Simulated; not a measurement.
# Mg4Si4Ce2, PBE: a self-consistent calculation at fixed positions

Program: an electronic-structure code (development build), plane waves with its own PAW datasets. The cell is strained, with displaced atoms. It was generated, and needn't be a real material.

## Input

Lengths are in Å, energies in eV and positions fractional. Keys for the starting density, mixing and convergence are left out.

```yaml
crystal:
  lattice:
    - [8.499671, -0.035923, 0.002952]
    - [-0.017962, 4.213735, 0.005592]
    - [0.002002, 0.007585, 5.761435]
  atoms:
    - { symbol: Mg, position: [0.011024, 0.493374, 0.510274] }
    - { symbol: Mg, position: [0.493546, 0.497605, 0.505276] }
    - { symbol: Mg, position: [0.248974, 0.997506, 0.49877] }
    - { symbol: Mg, position: [0.747485, 0.00026, 0.494985] }
    - { symbol: Si, position: [0.256393, 0.491917, 0.235936] }
    - { symbol: Si, position: [0.750885, 0.5047, 0.244897] }
    - { symbol: Si, position: [0.252708, 0.495157, 0.75969] }
    - { symbol: Si, position: [0.753586, 0.483255, 0.752428] }
    - { symbol: Ce, position: [0.997018, 0.99487, 0.995886], spin: 1.0 }
    - { symbol: Ce, position: [0.496649, 0.994218, 0.00905], spin: -1.0 }
kpoints:
  mp_grid: { grid: [2, 4, 3], shift: [0.5, 0.5, 0.5] }
magnetization:
  spin_polarized: true
scf:
  occupations: { method: fermi_dirac }
hamiltonian:
  pseudopotentials: { kind: paw }
  xc: pbe
basis:
  ecutwfc: 420
```

## Result

- Free energy: -23392.1643 eV per cell, -2339.2164 eV per atom (its zero depends on the PAW datasets)
- Energy extrapolated to zero smearing: -23391.9532 eV per cell
- Valence electrons: 80
- k-points at the start of the run: 12
- Spin: collinear
- Total spin moment of the cell: about 0.0 μB

Electrons near each atom are the smooth valence density's integral over a sphere (radii in Å: Mg 1.40, Si 1.40, Ce 1.40). The spheres may overlap, only waves up to 11 Å⁻¹ are summed, and the values aren't ionic charges. The spin moments are the program's own, from other spheres that don't overlap.

| Atom | Electrons | Spin moment, μB |
|---|---|---|
| Mg 1 | 9.23 | 0.00 |
| Mg 2 | 9.25 | 0.00 |
| Mg 3 | 9.25 | 0.00 |
| Mg 4 | 9.26 | 0.00 |
| Si 5 | 3.36 | 0.00 |
| Si 6 | 3.32 | 0.00 |
| Si 7 | 3.39 | 0.00 |
| Si 8 | 3.33 | 0.00 |
| Ce 9 | 9.26 | 0.66 |
| Ce 10 | 9.27 | -0.63 |

Long-wave Fourier components of the smooth valence density, as its integral over the cell times exp(-iG·r), in electrons:

| h k l | d, Å | Re | Im |
|---|---|---|---|
| 1 0 0 | 8.499 | -0.21 | -1.07 |
| 0 0 1 | 5.761 | -16.9 | 0.25 |
| 1 0 1 | 4.771 | 0.35 | 1.71 |
| 1 0 -1 | 4.767 | -0.14 | -0.38 |
| 2 0 0 | 4.250 | 5.41 | 0.14 |
| 0 1 0 | 4.214 | 5.52 | -0.21 |
| 1 -1 0 | 3.788 | -0.10 | 1.11 |
| 1 1 0 | 3.763 | 0.10 | 0.64 |
| 2 0 1 | 3.421 | 11.0 | 2.08 |
| 2 0 -1 | 3.419 | 10.9 | 0.39 |
| 0 1 1 | 3.405 | 11.0 | -0.51 |
| 0 1 -1 | 3.397 | 10.5 | 1.89 |
| 1 -1 -1 | 3.168 | 0.06 | -0.78 |
| 1 -1 1 | 3.162 | 0.26 | -0.93 |

This state isn't known to be the ground state. An open f shell has many self-consistent states, and a run often ends in a higher one.
